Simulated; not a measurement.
# ZnMnMg4In4, revPBE: a self-consistent calculation at fixed positions

Program: an electronic-structure code (development build), plane waves with its own PAW datasets. The cell is a stack of two films. It was generated, and needn't be a real material.

## Input

Lengths are in Å, energies in eV and positions fractional. Keys for the starting density, mixing and convergence are left out.

```yaml
crystal:
  lattice:
    - [3.730452, 0.019611, -0.033376]
    - [-0.020105, -3.808669, -0.01425]
    - [-0.139312, 0.058016, 15.517288]
  atoms:
    - { symbol: Zn, position: [0.197575, 0.358351, 0.038254] }
    - { symbol: Mn, position: [0.667509, 0.870206, 0.099844] }
    - { symbol: Mg, position: [0.324547, 0.966247, 0.44765] }
    - { symbol: Mg, position: [0.365, 0.001724, 0.870756] }
    - { symbol: Mg, position: [0.355104, 0.500637, 0.230315] }
    - { symbol: Mg, position: [0.343823, 0.450183, 0.660539] }
    - { symbol: In, position: [0.808922, 0.512564, 0.453036] }
    - { symbol: In, position: [0.794995, 0.481804, 0.854968] }
    - { symbol: In, position: [0.800787, 0.982382, 0.242176] }
    - { symbol: In, position: [0.779929, 0.000805, 0.657555] }
kpoints:
  mp_grid: { grid: [5, 5, 2], shift: [0.0, 0.5, 0.5] }
magnetization:
  spin_polarized: false
scf:
  occupations: { method: gaussian, width: 0.0257 }
  lower_state_search: "off"
hamiltonian:
  pseudopotentials: { kind: paw }
  xc: revpbe
basis:
  ecutwfc: 420
```

## Result

- Free energy: -37336.3250 eV per cell, -3733.6325 eV per atom (its zero depends on the PAW datasets)
- Energy extrapolated to zero smearing: -37336.3232 eV per cell
- Valence electrons: 119
- k-points at the start of the run: 25
- Spin: not polarised

Electrons near each atom are the smooth valence density's integral over a sphere (radii in Å: Zn 1.40, Mn 1.40, Mg 1.40, In 1.40). The spheres may overlap, only waves up to 11 Å⁻¹ are summed, and the values aren't ionic charges.

| Atom | Electrons |
|---|---|
| Zn 1 | 11.03 |
| Mn 2 | 14.25 |
| Mg 3 | 9.09 |
| Mg 4 | 9.11 |
| Mg 5 | 9.13 |
| Mg 6 | 9.15 |
| In 7 | 11.60 |
| In 8 | 11.60 |
| In 9 | 11.81 |
| In 10 | 11.62 |

Long-wave Fourier components of the smooth valence density, as its integral over the cell times exp(-iG·r), in electrons:

| h k l | d, Å | Re | Im |
|---|---|---|---|
| 0 0 1 | 15.515 | 6.19 | -4.71 |
| 0 0 2 | 7.758 | -1.37 | -8.34 |
| 0 0 3 | 5.172 | -9.59 | -3.75 |
| 0 0 4 | 3.879 | -9.87 | 14.4 |
| 0 1 0 | 3.808 | 2.41 | 1.07 |
| 1 0 0 | 3.730 | -10.3 | 10.3 |
| 0 1 -1 | 3.705 | -7.46 | 2.73 |
| 0 1 1 | 3.692 | 8.44 | -6.20 |
| 1 0 -1 | 3.641 | -4.56 | -3.03 |
| 1 0 1 | 3.612 | -0.57 | -1.46 |
| 0 1 -2 | 3.429 | -5.73 | 4.22 |
| 0 1 2 | 3.408 | -1.32 | -7.34 |
| 1 0 -2 | 3.385 | -0.64 | -11.9 |
| 1 0 2 | 3.338 | 7.47 | -3.71 |

This state isn't known to be the ground state.
